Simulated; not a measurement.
# I4Hg2, a composed functional: a self-consistent calculation at fixed positions

Program: an electronic-structure code (development build), plane waves with its own PAW datasets. The cell is strained, with displaced atoms. It was generated, and needn't be a real material.

## Input

Lengths are in Å, energies in eV and positions fractional. Keys for the starting density, mixing and convergence are left out.

```yaml
crystal:
  lattice:
    - [4.427864, -0.077394, -0.008365]
    - [-0.077394, 4.569053, 0.094611]
    - [-0.02388, 0.270101, 12.575504]
  atoms:
    - { symbol: I, position: [0.993861, 0.494719, 0.13606] }
    - { symbol: I, position: [0.982014, 0.490865, 0.639031] }
    - { symbol: I, position: [0.500954, 0.993252, 0.35803] }
    - { symbol: I, position: [0.49912, 0.985902, 0.863535] }
    - { symbol: Hg, position: [0.997842, 0.004895, 0.999551] }
    - { symbol: Hg, position: [0.494446, 0.500163, 0.497342] }
kpoints:
  mp_grid: { grid: [4, 4, 2], shift: [0.5, 0.0, 0.5] }
magnetization:
  spin_polarized: false
scf:
  occupations: { method: methfessel_paxton, width: 0.0423 }
  lower_state_search: "off"
hamiltonian:
  pseudopotentials: { kind: paw }
  xc: { exchange: { slater: 0.8, rpbe: 0.2 }, correlation: pbesol }
basis:
  ecutwfc: 420
```

## Result

- Free energy: -56451.5957 eV per cell, -9408.5993 eV per atom (its zero depends on the PAW datasets)
- Energy extrapolated to zero smearing: -56451.5957 eV per cell
- Valence electrons: 108
- k-points at the start of the run: 16
- Spin: not polarised

Electrons near each atom are the smooth valence density's integral over a sphere (radii in Å: I 1.40, Hg 1.40). The spheres may overlap, only waves up to 11 Å⁻¹ are summed, and the values aren't ionic charges.

| Atom | Electrons |
|---|---|
| I 1 | 15.01 |
| I 2 | 15.02 |
| I 3 | 15.01 |
| I 4 | 15.03 |
| Hg 5 | 18.53 |
| Hg 6 | 18.50 |

Long-wave Fourier components of the smooth valence density, as the integral over the cell of the density times exp(-iG·r), in electrons:

| h k l | d, Å | Re | Im |
|---|---|---|---|
| 0 0 1 | 12.567 | 0.67 | -0.44 |
| 0 0 2 | 6.284 | 25.4 | 0.57 |
| 0 1 0 | 4.564 | -0.04 | 0.06 |
| 1 0 0 | 4.426 | -0.08 | 1.65 |
| 0 1 1 | 4.349 | 31.1 | -0.06 |
| 0 1 -1 | 4.233 | 31.0 | 0.24 |
| 0 0 3 | 4.189 | 1.05 | -0.10 |
| 1 0 -1 | 4.178 | 31.1 | -0.63 |
| 1 0 1 | 4.171 | 29.8 | 0.72 |
| 0 1 2 | 3.769 | -3.09 | 46.0 |
| 1 0 -2 | 3.623 | -1.24 | 45.6 |
| 0 1 -2 | 3.621 | 2.05 | -45.8 |
| 1 0 2 | 3.614 | 2.25 | -46.7 |
| 1 -1 0 | 3.233 | -16.3 | 1.81 |

This state isn't known to be the ground state.
